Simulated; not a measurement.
# Nd2P2, PBE +U: a self-consistent calculation at fixed positions

Program: an electronic-structure code (development build), plane waves with its own PAW datasets. The cell is a known structure type with other elements put in, at an estimated volume. It was generated, and needn't be a real material.

## Input

Lengths are in Å, energies in eV and positions fractional. Keys for the starting density, mixing and convergence are left out.

```yaml
crystal:
  lattice:
    - [2.87276701, 2.87276701, 0.0]
    - [-2.87276701, 2.87276701, 0.0]
    - [0.0, 0.0, 5.74553401]
  atoms:
    - { symbol: Nd, position: [0.0, 0.0, 0.0], spin: 3.0 }
    - { symbol: Nd, position: [0.5, 0.5, 0.5], spin: 3.0 }
    - { symbol: P, position: [0.0, 0.0, 0.5] }
    - { symbol: P, position: [0.5, 0.5, 0.0] }
kpoints:
  mp_grid: { grid: [5, 5, 3], shift: [0.5, 0.5, 0.0] }
magnetization:
  spin_polarized: true
scf:
  occupations: { method: fermi_dirac, width: 0.0947 }
hamiltonian:
  pseudopotentials: { kind: paw }
  xc: pbe
  hubbard:
    projectors: all-electron-ortho-atomic
    sites: [{ species: Nd, l: f, u_eff: 5.77 }]
basis:
  ecutwfc: 420
```

## Result

- Free energy: -16178.0911 eV per cell, -4044.5228 eV per atom (its zero depends on the PAW datasets)
- Energy extrapolated to zero smearing: -16178.0804 eV per cell
- Valence electrons: 38
- k-points at the start of the run: 38 (the crystal's symmetry wasn't imposed)
- Spin: collinear
- Total spin moment of the cell: about 6.0 μB

Electrons near each atom are the smooth valence density's integral over a sphere (radii in Å: Nd 1.40, P 1.39). The spheres may overlap, only waves up to 11 Å⁻¹ are summed, and the values aren't ionic charges. The spin moments are the program's own, from other spheres that don't overlap.

| Atom | Electrons | Spin moment, μB |
|---|---|---|
| Nd 1 | 11.51 | 2.98 |
| Nd 2 | 11.51 | 2.98 |
| P 3 | 4.64 | -0.07 |
| P 4 | 4.64 | -0.07 |

Long-wave Fourier components of the smooth valence density, as its integral over the cell times exp(-iG·r), in electrons:

| h k l | d, Å | Re | Im |
|---|---|---|---|
| 0 1 1 | 3.317 | 10.1 | 0.00 |
| 0 1 -1 | 3.317 | 10.1 | 0.00 |
| 1 0 1 | 3.317 | 10.1 | 0.00 |
| 1 0 -1 | 3.317 | 10.1 | 0.00 |
| 1 1 0 | 2.873 | 15.6 | 0.00 |
| 1 -1 0 | 2.873 | 15.6 | 0.00 |
| 0 0 2 | 2.873 | 15.6 | 0.00 |
| 0 2 0 | 2.031 | 7.15 | 0.00 |
| 2 0 0 | 2.031 | 7.15 | 0.00 |
| 1 1 2 | 2.031 | 7.17 | 0.00 |
| 1 1 -2 | 2.031 | 7.17 | 0.00 |
| 1 -1 2 | 2.031 | 7.16 | 0.00 |
| 1 -1 -2 | 2.031 | 7.17 | 0.00 |
| 2 -1 1 | 1.732 | 4.17 | 0.00 |

This state isn't known to be the ground state. An open f shell has many self-consistent states, and a run often ends in a higher one.
